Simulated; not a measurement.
# Mg4Pd4, r2SCAN: a self-consistent calculation at fixed positions

Program: an electronic-structure code (development build), plane waves with its own PAW datasets. The cell is disordered. It was generated, and needn't be a real material.

## Input

Lengths are in Å, energies in eV and positions fractional. Keys for the starting density, mixing and convergence are left out.

```yaml
crystal:
  lattice:
    - [5.254108, -0.250248, -0.244142]
    - [-0.740549, 4.198403, 0.494873]
    - [0.134242, -0.778479, 5.981644]
  atoms:
    - { symbol: Mg, position: [0.634535, 0.666123, 0.959984] }
    - { symbol: Mg, position: [0.492788, 0.997409, 0.621273] }
    - { symbol: Mg, position: [0.102671, 0.036408, 0.858597] }
    - { symbol: Mg, position: [0.271757, 0.389268, 0.415425] }
    - { symbol: Pd, position: [0.324621, 0.897005, 0.201543] }
    - { symbol: Pd, position: [0.748442, 0.702406, 0.372815] }
    - { symbol: Pd, position: [0.828087, 0.219259, 0.159631] }
    - { symbol: Pd, position: [0.942056, 0.481478, 0.696432] }
kpoints:
  mp_grid: { grid: [4, 4, 3], shift: [0.0, 0.5, 0.5] }
magnetization:
  spin_polarized: false
scf:
  occupations: { method: fermi_dirac }
  lower_state_search: "off"
hamiltonian:
  pseudopotentials: { kind: paw }
  xc: r2scan
basis:
  ecutwfc: 500
```

## Result

- Free energy: -35649.2966 eV per cell, -4456.1621 eV per atom (its zero depends on the PAW datasets)
- Energy extrapolated to zero smearing: -35649.2524 eV per cell
- Valence electrons: 112
- k-points at the start of the run: 24
- Spin: not polarised

Electrons near each atom are the smooth valence density's integral over a sphere (radii in Å: Mg 1.40, Pd 1.40). The spheres may overlap, only waves up to 11 Å⁻¹ are summed, and the values aren't ionic charges.

| Atom | Electrons |
|---|---|
| Mg 1 | 9.26 |
| Mg 2 | 9.16 |
| Mg 3 | 9.36 |
| Mg 4 | 9.31 |
| Pd 5 | 17.46 |
| Pd 6 | 17.57 |
| Pd 7 | 17.46 |
| Pd 8 | 17.49 |

Long-wave Fourier components of the smooth valence density, as its integral over the cell times exp(-iG·r), in electrons:

| h k l | d, Å | Re | Im |
|---|---|---|---|
| 0 0 1 | 6.031 | -2.91 | -14.5 |
| 1 0 0 | 5.131 | 6.00 | 13.1 |
| 0 1 0 | 4.182 | 1.43 | 6.72 |
| 1 0 -1 | 3.951 | 0.81 | -10.3 |
| 1 0 1 | 3.867 | 5.32 | 12.9 |
| 1 -1 0 | 3.670 | -9.95 | -1.09 |
| 0 1 -1 | 3.470 | 7.65 | 5.15 |
| 0 1 1 | 3.405 | 15.9 | -11.6 |
| 1 -1 1 | 3.138 | 5.33 | -0.58 |
| 1 -1 -1 | 3.132 | -7.17 | 3.32 |
| 0 0 2 | 3.016 | -15.4 | -3.44 |
| 1 1 0 | 2.935 | -16.5 | -30.0 |
| 1 1 -1 | 2.667 | 26.1 | -3.06 |
| 1 0 -2 | 2.625 | -13.4 | 1.58 |

This state isn't known to be the ground state.
